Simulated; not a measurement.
# Sc2Si2Na2, PBE: a self-consistent calculation at fixed positions

Program: an electronic-structure code (development build), plane waves with its own PAW datasets. The cell is a known structure type with other elements put in, at an estimated volume. It was generated, and needn't be a real material.

## Input

Lengths are in Å, energies in eV and positions fractional. Keys for the starting density, mixing and convergence are left out.

```yaml
crystal:
  lattice:
    - [0.0, 4.126099, 0.0]
    - [4.126099, 0.0, 0.0]
    - [2.06305, 2.06305, -7.544314]
  atoms:
    - { symbol: Sc, position: [0.5, 0.0, 0.0] }
    - { symbol: Sc, position: [0.0, 0.5, 0.0] }
    - { symbol: Si, position: [0.12, 0.12, 0.76] }
    - { symbol: Si, position: [0.88, 0.88, 0.24] }
    - { symbol: Na, position: [0.3249, 0.3249, 0.3502] }
    - { symbol: Na, position: [0.6751, 0.6751, 0.6498] }
kpoints:
  mp_grid: { grid: [5, 5, 3], shift: [0.0, 0.0, 0.0] }
magnetization:
  spin_polarized: false
scf:
  occupations: { method: fermi_dirac }
  lower_state_search: "off"
hamiltonian:
  pseudopotentials: { kind: paw }
  xc: pbe
basis:
  ecutwfc: 420
```

## Result

- Free energy: -8516.0005 eV per cell, -1419.3334 eV per atom (its zero depends on the PAW datasets)
- Energy extrapolated to zero smearing: -8515.8922 eV per cell
- Valence electrons: 48
- k-points at the start of the run: 24
- Spin: not polarised

Electrons near each atom are the smooth valence density's integral over a sphere (radii in Å: Sc 1.40, Si 1.40, Na 1.40). The spheres may overlap, only waves up to 11 Å⁻¹ are summed, and the values aren't ionic charges.

| Atom | Electrons |
|---|---|
| Sc 1 | 9.74 |
| Sc 2 | 9.74 |
| Si 3 | 3.24 |
| Si 4 | 3.24 |
| Na 5 | 8.35 |
| Na 6 | 8.35 |

Long-wave Fourier components of the smooth valence density, as its integral over the cell times exp(-iG·r), in electrons:

| h k l | d, Å | Re | Im |
|---|---|---|---|
| 0 0 1 | 7.544 | 10.3 | 0.00 |
| 0 1 0 | 3.980 | -3.70 | 0.00 |
| 0 1 1 | 3.980 | -3.70 | 0.00 |
| 1 0 1 | 3.980 | -3.70 | 0.00 |
| 1 0 0 | 3.980 | -3.70 | 0.00 |
| 0 0 2 | 3.772 | 6.81 | 0.00 |
| 0 1 2 | 3.190 | 11.9 | 0.00 |
| 0 1 -1 | 3.190 | 11.9 | 0.00 |
| 1 0 2 | 3.190 | 11.9 | 0.00 |
| 1 0 -1 | 3.190 | 11.9 | 0.00 |
| 1 1 1 | 2.918 | 2.79 | 0.00 |
| 1 -1 0 | 2.918 | 2.79 | 0.00 |
| 1 1 2 | 2.721 | -18.9 | 0.00 |
| 1 -1 1 | 2.721 | -18.9 | 0.00 |

This state isn't known to be the ground state.
